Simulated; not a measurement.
# Se8Rb2Cu4Ta2, PBE: a self-consistent calculation at fixed positions

Program: an electronic-structure code (development build), plane waves with its own PAW datasets. The cell is a slab in vacuum. It was generated, and needn't be a real material.

## Input

Lengths are in Å, energies in eV and positions fractional. Keys for the starting density, mixing and convergence are left out.

```yaml
crystal:
  lattice:
    - [5.73402, 0.0, 0.0]
    - [2.654909, 12.458701, 0.0]
    - [0.0, 0.0, 17.027325]
  atoms:
    - { symbol: Se, position: [0.551803, 0.472252, 0.099192] }
    - { symbol: Se, position: [0.194983, 0.166924, 0.21222] }
    - { symbol: Rb, position: [0.140331, 0.344951, 0.017556] }
    - { symbol: Rb, position: [0.633973, 0.299434, 0.28994] }
    - { symbol: Cu, position: [0.73646, 0.625797, 0.334081] }
    - { symbol: Cu, position: [0.657146, 0.815692, 0.158288] }
    - { symbol: Cu, position: [0.227, 0.600051, 0.169456] }
    - { symbol: Cu, position: [0.028205, 0.042901, 0.142222] }
    - { symbol: Ta, position: [0.740635, 0.585777, 0.174261] }
    - { symbol: Ta, position: [0.524912, 0.054232, 0.146625] }
    - { symbol: Se, position: [0.023152, 0.492544, 0.262573] }
    - { symbol: Se, position: [0.927996, 0.69015, 0.079261] }
    - { symbol: Se, position: [0.711005, 0.153145, 0.057283] }
    - { symbol: Se, position: [0.799636, 0.946914, 0.237766] }
    - { symbol: Se, position: [0.44247, 0.710598, 0.240678] }
    - { symbol: Se, position: [0.34478, 0.91676, 0.071347] }
kpoints:
  mp_grid: { grid: [3, 2, 1], shift: [0.0, 0.0, 0.0] }
magnetization:
  spin_polarized: false
scf:
  occupations: { method: fermi_dirac }
  lower_state_search: "off"
hamiltonian:
  pseudopotentials: { kind: paw }
  xc: pbe
basis:
  ecutwfc: 420
```

## Result

- Free energy: -96661.3609 eV per cell, -6041.3351 eV per atom (its zero depends on the PAW datasets)
- Energy extrapolated to zero smearing: -96661.3320 eV per cell
- Valence electrons: 248
- k-points at the start of the run: 4
- Spin: not polarised

Electrons near each atom are the smooth valence density's integral over a sphere (radii in Å: Se 1.40, Rb 1.40, Cu 1.40, Ta 1.40). The spheres may overlap, only waves up to 11 Å⁻¹ are summed, and the values aren't ionic charges.

| Atom | Electrons |
|---|---|
| Se 1 | 15.15 |
| Se 2 | 15.18 |
| Rb 3 | 7.43 |
| Rb 4 | 7.43 |
| Cu 5 | 18.29 |
| Cu 6 | 18.67 |
| Cu 7 | 18.64 |
| Cu 8 | 18.63 |
| Ta 9 | 11.50 |
| Ta 10 | 11.31 |
| Se 11 | 15.22 |
| Se 12 | 15.10 |
| Se 13 | 15.14 |
| Se 14 | 15.13 |
| Se 15 | 15.25 |
| Se 16 | 15.03 |

Long-wave Fourier components of the smooth valence density, as its integral over the cell times exp(-iG·r), in electrons:

| h k l | d, Å | Re | Im |
|---|---|---|---|
| 0 0 1 | 17.027 | 102 | -186 |
| 0 1 0 | 12.459 | -4.20 | 36.5 |
| 0 1 1 | 10.055 | 55.2 | 11.1 |
| 0 1 -1 | 10.055 | -15.8 | -2.90 |
| 0 0 2 | 8.514 | -63.8 | -111 |
| 0 1 2 | 7.029 | 27.2 | -53.4 |
| 0 1 -2 | 7.029 | -2.06 | 4.78 |
| 0 2 0 | 6.229 | 24.8 | -51.3 |
| 0 2 1 | 5.850 | -32.0 | -31.3 |
| 0 2 -1 | 5.850 | 57.1 | 12.1 |
| 0 0 3 | 5.676 | -46.3 | -11.0 |
| 1 0 0 | 5.608 | -4.66 | 29.1 |
| 1 1 0 | 5.566 | -22.5 | -13.3 |
| 1 0 1 | 5.327 | 18.6 | 0.30 |

This state isn't known to be the ground state.
